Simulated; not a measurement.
# Ga6, a composed functional: a self-consistent calculation at fixed positions

Program: an electronic-structure code (development build), plane waves with its own PAW datasets. The cell is a crystal's, with a point defect. It was generated, and needn't be a real material.

## Input

Lengths are in Å, energies in eV and positions fractional. Keys for the starting density, mixing and convergence are left out.

```yaml
crystal:
  lattice:
    - [5.184867, -0.023298, -0.037667]
    - [-0.023298, 5.156786, -0.036546]
    - [-0.037667, -0.036546, 5.201879]
  atoms:
    - { symbol: Ga, position: [0.492684, 0.522232, 0.20624] }
    - { symbol: Ga, position: [0.529905, 0.491692, 0.780446] }
    - { symbol: Ga, position: [0.188128, 0.488174, 0.521449] }
    - { symbol: Ga, position: [0.795675, 0.540152, 0.491135] }
    - { symbol: Ga, position: [0.52166, 0.198087, 0.514862] }
    - { symbol: Ga, position: [0.511425, 0.806983, 0.502534] }
kpoints:
  mp_grid: { grid: [4, 4, 4], shift: [0.0, 0.0, 0.0] }
magnetization:
  spin_polarized: false
scf:
  occupations: { method: fermi_dirac }
  lower_state_search: "off"
hamiltonian:
  pseudopotentials: { kind: paw }
  xc:
    exchange: { pbe: { weight: 1.0, kappa: 0.633, mu: 0.2785 } }
    correlation: pbesol
basis:
  ecutwfc: 420
```

## Result

- Free energy: -22852.6141 eV per cell, -3808.7690 eV per atom (its zero depends on the PAW datasets)
- Energy extrapolated to zero smearing: -22852.5539 eV per cell
- Valence electrons: 78
- k-points at the start of the run: 36
- Spin: not polarised

Electrons near each atom are the smooth valence density's integral over a sphere (radii in Å: Ga 1.40). The spheres may overlap, only waves up to 11 Å⁻¹ are summed, and the values aren't ionic charges.

| Atom | Electrons |
|---|---|
| Ga 1 | 12.93 |
| Ga 2 | 13.32 |
| Ga 3 | 12.91 |
| Ga 4 | 13.53 |
| Ga 5 | 13.21 |
| Ga 6 | 13.46 |

Long-wave Fourier components of the smooth valence density, as its integral over the cell times exp(-iG·r), in electrons:

| h k l | d, Å | Re | Im |
|---|---|---|---|
| 0 0 1 | 5.201 | -39.8 | 2.34 |
| 1 0 0 | 5.184 | -37.3 | 4.31 |
| 0 1 0 | 5.156 | -37.0 | 2.84 |
| 1 0 -1 | 3.699 | 9.45 | -1.50 |
| 0 1 -1 | 3.688 | 5.51 | -0.71 |
| 1 -1 0 | 3.673 | 8.88 | -0.40 |
| 1 0 1 | 3.645 | 8.11 | -3.06 |
| 1 1 0 | 3.639 | 4.19 | -1.22 |
| 0 1 1 | 3.636 | 11.2 | -2.17 |
| 1 1 -1 | 3.011 | 20.3 | -0.97 |
| 1 -1 -1 | 3.001 | 11.1 | 0.64 |
| 1 -1 1 | 3.000 | 16.5 | -0.75 |
| 1 1 1 | 2.954 | 16.4 | -1.68 |
| 0 0 2 | 2.600 | 18.1 | -4.38 |

This state isn't known to be the ground state.
